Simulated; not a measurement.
# Ba2CaTeO6, r2SCAN: a self-consistent calculation at fixed positions

Program: an electronic-structure code (development build), plane waves with its own PAW datasets. The cell matches entry 2311579 of the Crystallography Open Database, at 0.998 times its volume per atom.

## Input

Lengths are in Å, energies in eV and positions fractional. Keys for the starting density, mixing and convergence are left out.

```yaml
crystal:
  lattice:
    - [0.0, 4.174638, 4.174638]
    - [4.174638, 0.0, 4.174638]
    - [4.174638, 4.174638, 0.0]
  atoms:
    - { symbol: Ba, position: [0.25, 0.25, 0.25] }
    - { symbol: Ba, position: [0.75, 0.75, 0.75] }
    - { symbol: Ca, position: [0.0, 0.0, 0.0] }
    - { symbol: Te, position: [0.5, 0.5, 0.5] }
    - { symbol: O, position: [0.731, 0.269, 0.269] }
    - { symbol: O, position: [0.269, 0.731, 0.269] }
    - { symbol: O, position: [0.269, 0.731, 0.731] }
    - { symbol: O, position: [0.731, 0.269, 0.731] }
    - { symbol: O, position: [0.269, 0.269, 0.731] }
    - { symbol: O, position: [0.731, 0.731, 0.269] }
kpoints:
  mp_grid: { grid: [4, 4, 4], shift: [0.0, 0.0, 0.0] }
magnetization:
  spin_polarized: false
scf:
  occupations: { method: fermi_dirac }
  lower_state_search: "off"
hamiltonian:
  pseudopotentials: { kind: paw }
  xc: r2scan
basis:
  ecutwfc: 500
```

## Result

- Free energy: -24167.5835 eV per cell, -2416.7583 eV per atom (its zero depends on the PAW datasets)
- Energy extrapolated to zero smearing: -24167.5835 eV per cell
- Valence electrons: 82
- k-points at the start of the run: 8
- Spin: not polarised

Electrons near each atom are the smooth valence density's integral over a sphere (radii in Å: Ba 1.40, Ca 1.40, Te 1.40, O 0.95). The spheres may overlap, only waves up to 11 Å⁻¹ are summed, and the values aren't ionic charges.

| Atom | Electrons |
|---|---|
| Ba 1 | 7.36 |
| Ba 2 | 7.36 |
| Ca 3 | 8.81 |
| Te 4 | 15.34 |
| O 5 | 5.78 |
| O 6 | 5.78 |
| O 7 | 5.78 |
| O 8 | 5.78 |
| O 9 | 5.78 |
| O 10 | 5.78 |

Long-wave Fourier components of the smooth valence density, as its integral over the cell times exp(-iG·r), in electrons:

| h k l | d, Å | Re | Im |
|---|---|---|---|
| 0 0 1 | 4.821 | -8.57 | 0.00 |
| 0 1 0 | 4.821 | -8.57 | 0.00 |
| 1 0 0 | 4.821 | -8.57 | 0.00 |
| 1 1 1 | 4.821 | -8.57 | 0.00 |
| 0 1 1 | 4.175 | 18.5 | 0.00 |
| 1 0 1 | 4.175 | 18.5 | 0.00 |
| 1 1 0 | 4.175 | 18.5 | 0.00 |
| 1 2 1 | 2.952 | 12.6 | 0.00 |
| 2 1 1 | 2.952 | 12.6 | 0.00 |
| 0 1 -1 | 2.952 | 12.6 | 0.00 |
| 1 0 -1 | 2.952 | 12.6 | 0.00 |
| 1 1 2 | 2.952 | 12.6 | 0.00 |
| 1 -1 0 | 2.952 | 12.6 | 0.00 |
| 0 1 2 | 2.517 | -2.09 | 0.00 |

This state isn't known to be the ground state.
